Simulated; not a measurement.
# MgCl2O2H4Au, a composed functional: a self-consistent calculation at fixed positions

Program: an electronic-structure code (development build), plane waves with its own PAW datasets. The cell is a crystal's, with a point defect. It was generated, and needn't be a real material.

## Input

Lengths are in Å, energies in eV and positions fractional. Keys for the starting density, mixing and convergence are left out.

```yaml
crystal:
  lattice:
    - [4.001911, 4.527719, -0.128044]
    - [3.674769, -4.244999, -0.029286]
    - [0.667149, 0.063375, -3.86823]
  atoms:
    - { symbol: Mg, position: [0.97857, 0.011206, 0.004255] }
    - { symbol: Cl, position: [0.240135, 0.257558, 0.405602] }
    - { symbol: Cl, position: [0.746219, 0.730392, 0.590975] }
    - { symbol: O, position: [0.239244, 0.762966, 0.021324] }
    - { symbol: O, position: [0.754031, 0.221584, 0.952804] }
    - { symbol: H, position: [0.382091, 0.728175, 0.875917] }
    - { symbol: H, position: [0.215263, 0.627583, 0.144845] }
    - { symbol: H, position: [0.583105, 0.209509, 0.213193] }
    - { symbol: H, position: [0.767965, 0.38482, 0.852151] }
    - { symbol: Au, position: [0.925009, 0.455279, 0.354993] }
kpoints:
  mp_grid: { grid: [3, 3, 5], shift: [0.5, 0.5, 0.5] }
magnetization:
  spin_polarized: false
scf:
  occupations: { method: fermi_dirac }
  lower_state_search: "off"
hamiltonian:
  pseudopotentials: { kind: paw }
  xc: { exchange: r2scan, correlation: pbesol }
basis:
  ecutwfc: 500
```

## Result

- Free energy: -18483.0356 eV per cell, -1848.3036 eV per atom (its zero depends on the PAW datasets)
- Energy extrapolated to zero smearing: -18483.0156 eV per cell
- Valence electrons: 59
- k-points at the start of the run: 23
- Spin: not polarised

Electrons near each atom are the smooth valence density's integral over a sphere (radii in Å: Mg 1.40, Cl 1.28, O 0.95, H 0.66, Au 1.40). The spheres may overlap, only waves up to 11 Å⁻¹ are summed, and the values aren't ionic charges.

| Atom | Electrons |
|---|---|
| Mg 1 | 8.99 |
| Cl 2 | 6.33 |
| Cl 3 | 6.44 |
| O 4 | 6.14 |
| O 5 | 5.92 |
| H 6 | 0.92 |
| H 7 | 1.51 |
| H 8 | 0.54 |
| H 9 | 1.14 |
| Au 10 | 18.21 |

Long-wave Fourier components of the smooth valence density, as its integral over the cell times exp(-iG·r), in electrons:

| h k l | d, Å | Re | Im |
|---|---|---|---|
| 1 0 0 | 5.912 | 23.1 | 8.63 |
| 0 1 0 | 5.521 | -7.64 | -5.15 |
| 1 -1 0 | 4.377 | -9.31 | -0.92 |
| 0 0 1 | 3.853 | 2.58 | -10.8 |
| 1 1 0 | 3.762 | -0.16 | -8.71 |
| 1 0 1 | 3.497 | -2.13 | -12.6 |
| 0 1 1 | 3.365 | 10.6 | 11.6 |
| 1 0 -1 | 3.013 | 2.48 | 5.71 |
| 1 1 1 | 2.989 | 22.3 | 13.8 |
| 0 1 -1 | 2.988 | 19.8 | -6.60 |
| 2 0 0 | 2.956 | -2.81 | 10.2 |
| 1 -1 1 | 2.921 | -3.02 | 11.3 |
| 1 -1 -1 | 2.864 | 0.71 | -4.99 |
| 2 -1 0 | 2.786 | -2.14 | -4.20 |

This state isn't known to be the ground state.
